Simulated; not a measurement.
# NaReCa2, PBE with spin-orbit coupling: a self-consistent calculation at fixed positions

Program: an electronic-structure code (development build), plane waves with its own PAW datasets. The cell is a known structure type with other elements put in, at an estimated volume. It was generated, and needn't be a real material.

## Input

Lengths are in Å, energies in eV and positions fractional. Keys for the starting density, mixing and convergence are left out.

```yaml
crystal:
  lattice:
    - [3.745738, 0.0, 0.0]
    - [-1.872869, 3.243912, 0.0]
    - [-1.872869, 1.081304, 6.799229]
  atoms:
    - { symbol: Na, position: [0.5, 0.5, 0.5] }
    - { symbol: Re, position: [0.0, 0.0, 0.0], spin: 2, spin_axis: [-0.2625, 0.15155, 0.95296] }
    - { symbol: Ca, position: [0.2667, 0.7333, 0.8001] }
    - { symbol: Ca, position: [0.7333, 0.2667, 0.1999] }
kpoints:
  mp_grid: { grid: [6, 6, 3], shift: [0.5, 0.5, 0.5] }
magnetization:
  noncollinear: true
  spin_orbit: true
scf:
  occupations: { method: fermi_dirac }
hamiltonian:
  pseudopotentials: { kind: paw_fr }
  xc: pbe
basis:
  ecutwfc: 420
```

## Result

- Free energy: -16008.5587 eV per cell, -4002.1397 eV per atom (its zero depends on the PAW datasets)
- Energy extrapolated to zero smearing: -16008.4815 eV per cell
- Valence electrons: 44
- k-points at the start of the run: 54
- Spin: spinor wavefunctions
- Total spin moment of the cell: about (0.0, 0.0, 0.1) μB

Electrons near each atom are the smooth valence density's integral over a sphere (radii in Å: Na 1.40, Re 1.40, Ca 1.40). The spheres may overlap, only waves up to 11 Å⁻¹ are summed, and the values aren't ionic charges. The spin moments are the program's own, under a smooth weight round each atom that overlaps its neighbours', so an atom can show some of a neighbour's spin and they needn't add up to the total.

| Atom | Electrons | Spin moment (x, y, z), μB |
|---|---|---|
| Na 1 | 8.41 | 0.00, 0.00, 0.00 |
| Re 2 | 13.93 | 0.01, -0.01, 0.04 |
| Ca 3 | 9.10 | 0.00, 0.00, 0.00 |
| Ca 4 | 9.10 | 0.00, 0.00, 0.00 |

Long-wave Fourier components of the smooth valence density, as its integral over the cell times exp(-iG·r), in electrons:

| h k l | d, Å | Re | Im |
|---|---|---|---|
| 0 0 1 | 6.799 | 10.5 | 0.00 |
| 0 0 2 | 3.400 | 6.20 | 0.00 |
| 0 1 0 | 3.204 | 0.89 | 0.00 |
| 1 0 0 | 3.204 | 0.89 | 0.00 |
| 1 -1 -1 | 3.204 | 0.90 | 0.00 |
| 0 1 1 | 3.091 | 3.89 | 0.00 |
| 1 0 -1 | 3.091 | 3.89 | 0.00 |
| 1 -1 0 | 3.091 | 3.89 | 0.00 |
| 0 1 -1 | 2.737 | 23.3 | 0.00 |
| 1 0 1 | 2.737 | 23.3 | 0.00 |
| 1 -1 -2 | 2.737 | 23.3 | 0.00 |
| 0 1 2 | 2.539 | -4.29 | 0.00 |
| 1 0 -2 | 2.539 | -4.29 | 0.00 |
| 1 -1 1 | 2.539 | -4.29 | 0.00 |

This state isn't known to be the ground state.
